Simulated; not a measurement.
# S4Nb2Sn2, PBE: a self-consistent calculation at fixed positions

Program: an electronic-structure code (development build), plane waves with its own PAW datasets. The cell is strained, with displaced atoms. It was generated, and needn't be a real material.

## Input

Lengths are in Å, energies in eV and positions fractional. Keys for the starting density, mixing and convergence are left out.

```yaml
crystal:
  lattice:
    - [3.293006, 0.041459, 0.024867]
    - [-1.610599, 2.871913, 0.011177]
    - [0.129944, 0.142467, 17.503611]
  atoms:
    - { symbol: S, position: [0.927066, 0.955254, 0.156238] }
    - { symbol: S, position: [0.965283, 0.912243, 0.658249] }
    - { symbol: S, position: [0.977893, 0.987797, 0.363646] }
    - { symbol: S, position: [0.983439, 0.989037, 0.833613] }
    - { symbol: Nb, position: [0.277445, 0.691759, 0.249626], spin: 1, spin_axis: [0.8523, -0.52143, 0.04115] }
    - { symbol: Nb, position: [0.60053, 0.263133, 0.741571], spin: 1, spin_axis: [-0.6009, -0.14094, 0.7868] }
    - { symbol: Sn, position: [0.053026, 0.092776, 0.978712] }
    - { symbol: Sn, position: [0.99047, 0.024574, 0.488323] }
kpoints:
  mp_grid: { grid: [6, 6, 1], shift: [0.0, 0.5, 0.5] }
magnetization:
  noncollinear: true
  spin_orbit: false
scf:
  occupations: { method: gaussian, width: 0.0113 }
hamiltonian:
  pseudopotentials: { kind: paw }
  xc: pbe
basis:
  ecutwfc: 420
```

## Result

- Free energy: -24765.9479 eV per cell, -3095.7435 eV per atom (its zero depends on the PAW datasets)
- Energy extrapolated to zero smearing: -24765.9478 eV per cell
- Valence electrons: 78
- k-points at the start of the run: 18
- Spin: spinor wavefunctions, with every site's spin moment under 0.01 μB

Electrons near each atom are the smooth valence density's integral over a sphere (radii in Å: S 1.32, Nb 1.40, Sn 1.40). The spheres may overlap, only waves up to 11 Å⁻¹ are summed, and the values aren't ionic charges.

| Atom | Electrons |
|---|---|
| S 1 | 5.41 |
| S 2 | 5.58 |
| S 3 | 5.53 |
| S 4 | 5.54 |
| Nb 5 | 11.24 |
| Nb 6 | 11.63 |
| Sn 7 | 12.12 |
| Sn 8 | 12.37 |

Long-wave Fourier components of the smooth valence density, as the integral over the cell of the density times exp(-iG·r), in electrons:

| h k l | d, Å | Re | Im |
|---|---|---|---|
| 0 0 1 | 17.500 | -1.57 | 1.49 |
| 0 0 2 | 8.750 | -6.25 | 4.06 |
| 0 0 3 | 5.833 | 0.23 | -0.65 |
| 0 0 4 | 4.375 | 25.7 | 11.7 |
| 0 0 5 | 3.500 | -0.43 | 2.41 |
| 0 0 6 | 2.917 | 8.33 | 6.20 |
| 1 0 0 | 2.892 | 18.3 | -2.39 |
| 0 1 0 | 2.892 | 20.8 | -3.67 |
| 1 0 1 | 2.863 | -9.84 | -6.17 |
| 0 1 1 | 2.860 | 10.9 | -0.87 |
| 0 1 -1 | 2.846 | -13.7 | -5.14 |
| 1 0 -1 | 2.844 | 8.46 | 0.17 |
| 1 -1 0 | 2.831 | 15.5 | 1.15 |
| 1 -1 1 | 2.797 | 9.03 | 3.83 |

This state isn't known to be the ground state.
